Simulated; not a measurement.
# K2La2O4, r2SCAN: a self-consistent calculation at fixed positions

Program: an electronic-structure code (development build), plane waves with its own PAW datasets. The cell is a slab in vacuum. It was generated, and needn't be a real material.

## Input

Lengths are in Å, energies in eV and positions fractional. Keys for the starting density, mixing and convergence are left out.

```yaml
crystal:
  lattice:
    - [3.687938, 0.0, 0.0]
    - [-1.844178, -6.302573, 0.0]
    - [0.0, 0.0, 18.389633]
  atoms:
    - { symbol: K, position: [0.798255, 0.022819, 0.067314] }
    - { symbol: K, position: [0.392153, 0.120655, 0.23541] }
    - { symbol: La, position: [0.124437, 0.580065, 0.156415] }
    - { symbol: La, position: [0.615171, 0.663354, 0.323271] }
    - { symbol: O, position: [0.172172, 0.72918, 0.025083] }
    - { symbol: O, position: [0.708226, 0.819712, 0.190796] }
    - { symbol: O, position: [0.506053, 0.328888, 0.09848] }
    - { symbol: O, position: [0.996969, 0.424811, 0.276101] }
kpoints:
  mp_grid: { grid: [5, 3, 1], shift: [0.5, 0.5, 0.0] }
magnetization:
  spin_polarized: false
scf:
  occupations: { method: fermi_dirac }
  lower_state_search: "off"
hamiltonian:
  pseudopotentials: { kind: paw }
  xc: r2scan
basis:
  ecutwfc: 500
```

## Result

- Free energy: -17891.0271 eV per cell, -2236.3784 eV per atom (its zero depends on the PAW datasets)
- Energy extrapolated to zero smearing: -17890.8657 eV per cell
- Valence electrons: 64
- k-points at the start of the run: 8
- Spin: not polarised

Electrons near each atom are the smooth valence density's integral over a sphere (radii in Å: K 1.40, La 1.40, O 0.95). The spheres may overlap, only waves up to 11 Å⁻¹ are summed, and the values aren't ionic charges.

| Atom | Electrons |
|---|---|
| K 1 | 7.89 |
| K 2 | 7.90 |
| La 3 | 8.20 |
| La 4 | 8.14 |
| O 5 | 5.34 |
| O 6 | 5.63 |
| O 7 | 5.49 |
| O 8 | 5.62 |

Long-wave Fourier components of the smooth valence density, as the integral over the cell of the density times exp(-iG·r), in electrons:

| h k l | d, Å | Re | Im |
|---|---|---|---|
| 0 0 1 | 18.390 | 22.2 | -46.5 |
| 0 0 2 | 9.195 | -14.4 | -18.6 |
| 0 1 0 | 6.303 | -4.84 | 8.04 |
| 0 0 3 | 6.130 | 1.24 | -0.44 |
| 0 1 1 | 5.962 | 7.75 | 7.17 |
| 0 1 -1 | 5.962 | -0.33 | -4.19 |
| 0 1 2 | 5.199 | 3.65 | -2.45 |
| 0 1 -2 | 5.199 | 8.00 | 4.91 |
| 0 0 4 | 4.597 | 3.81 | -10.5 |
| 0 1 3 | 4.394 | -0.72 | 2.12 |
| 0 1 -3 | 4.394 | -2.12 | 5.63 |
| 0 1 4 | 3.714 | 2.61 | 1.26 |
| 0 1 -4 | 3.714 | 8.04 | -2.55 |
| 0 0 5 | 3.678 | -3.86 | -7.30 |

This state isn't known to be the ground state.
